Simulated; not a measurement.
# Ga8N9, PBE: a self-consistent calculation at fixed positions

Program: an electronic-structure code (development build), plane waves with its own PAW datasets. The cell is a slab in vacuum. It was generated, and needn't be a real material.

## Input

Lengths are in Å, energies in eV and positions fractional. Keys for the starting density, mixing and convergence are left out.

```yaml
crystal:
  lattice:
    - [9.73899999, 0.0, 0.0]
    - [-4.8695, 8.4342214, 0.0]
    - [0.0, 0.0, 12.0]
  atoms:
    - { symbol: Ga, position: [0.0, 0.333333333, 0.5] }
    - { symbol: Ga, position: [0.0, 0.666666667, 0.5] }
    - { symbol: Ga, position: [0.333333333, 0.0, 0.5] }
    - { symbol: Ga, position: [0.333333333, 0.333333333, 0.5] }
    - { symbol: Ga, position: [0.333333333, 0.666666667, 0.5] }
    - { symbol: Ga, position: [0.666666667, 0.0, 0.5] }
    - { symbol: Ga, position: [0.666666667, 0.333333333, 0.5] }
    - { symbol: Ga, position: [0.666666667, 0.666666667, 0.5] }
    - { symbol: "N", position: [0.111111111, 0.222222222, 0.5], spin: 0.3333 }
    - { symbol: "N", position: [0.111111111, 0.555555556, 0.5] }
    - { symbol: "N", position: [0.111111111, 0.888888889, 0.5], spin: 0.3333 }
    - { symbol: "N", position: [0.444444444, 0.222222222, 0.5] }
    - { symbol: "N", position: [0.444444444, 0.555555556, 0.5] }
    - { symbol: "N", position: [0.444444444, 0.888888889, 0.5] }
    - { symbol: "N", position: [0.777777778, 0.222222222, 0.5] }
    - { symbol: "N", position: [0.777777778, 0.555555556, 0.5] }
    - { symbol: "N", position: [0.777777778, 0.888888889, 0.5], spin: 0.3333 }
kpoints:
  mp_grid: { grid: [2, 2, 1], shift: [0.0, 0.0, 0.0] }
magnetization:
  spin_polarized: true
scf:
  occupations: { method: fermi_dirac, width: 0.0146 }
hamiltonian:
  pseudopotentials: { kind: paw }
  xc: pbe
basis:
  ecutwfc: 420
total_charge: -2
```

## Result

- Free energy: -33716.0180 eV per cell, -1983.2952 eV per atom (its zero depends on the PAW datasets)
- Energy extrapolated to zero smearing: -33716.0145 eV per cell
- Valence electrons: 151
- k-points at the start of the run: 2
- Spin: collinear
- Total spin moment of the cell: about 1.0 μB

Electrons near each atom are the smooth valence density's integral over a sphere (radii in Å: Ga 1.40, N 1.02). The spheres may overlap, only waves up to 11 Å⁻¹ are summed, and the values aren't ionic charges. The spin moments are the program's own, from other spheres that don't overlap.

| Atom | Electrons | Spin moment, μB |
|---|---|---|
| Ga 1 | 12.84 | 0.00 |
| Ga 2 | 12.84 | 0.00 |
| Ga 3 | 12.84 | 0.00 |
| Ga 4 | 12.84 | 0.00 |
| Ga 5 | 12.83 | 0.00 |
| Ga 6 | 12.84 | 0.00 |
| Ga 7 | 12.87 | 0.00 |
| Ga 8 | 12.84 | 0.00 |
| N 9 | 4.71 | 0.23 |
| N 10 | 4.96 | 0.04 |
| N 11 | 4.71 | 0.23 |
| N 12 | 4.97 | 0.00 |
| N 13 | 4.96 | 0.04 |
| N 14 | 4.96 | 0.04 |
| N 15 | 4.97 | 0.00 |
| N 16 | 4.97 | 0.00 |
| N 17 | 4.71 | 0.23 |

Long-wave Fourier components of the smooth valence density, as its integral over the cell times exp(-iG·r), in electrons:

| h k l | d, Å | Re | Im |
|---|---|---|---|
| 0 0 1 | 12.000 | -146 | 0.00 |
| 0 1 0 | 8.434 | -11.8 | 0.07 |
| 1 0 0 | 8.434 | -11.8 | -0.07 |
| 1 -1 0 | 8.434 | -11.8 | 0.07 |
| 0 1 1 | 6.900 | 11.6 | -0.04 |
| 0 1 -1 | 6.900 | 11.6 | -0.04 |
| 1 0 1 | 6.900 | 11.6 | 0.04 |
| 1 0 -1 | 6.900 | 11.6 | 0.04 |
| 1 -1 1 | 6.900 | 11.6 | -0.04 |
| 1 -1 -1 | 6.900 | 11.6 | -0.04 |
| 0 0 2 | 6.000 | 134 | 0.00 |
| 0 1 2 | 4.889 | -10.9 | 0.00 |
| 0 1 -2 | 4.889 | -10.9 | 0.00 |
| 1 0 2 | 4.889 | -10.9 | 0.00 |

This state isn't known to be the ground state.
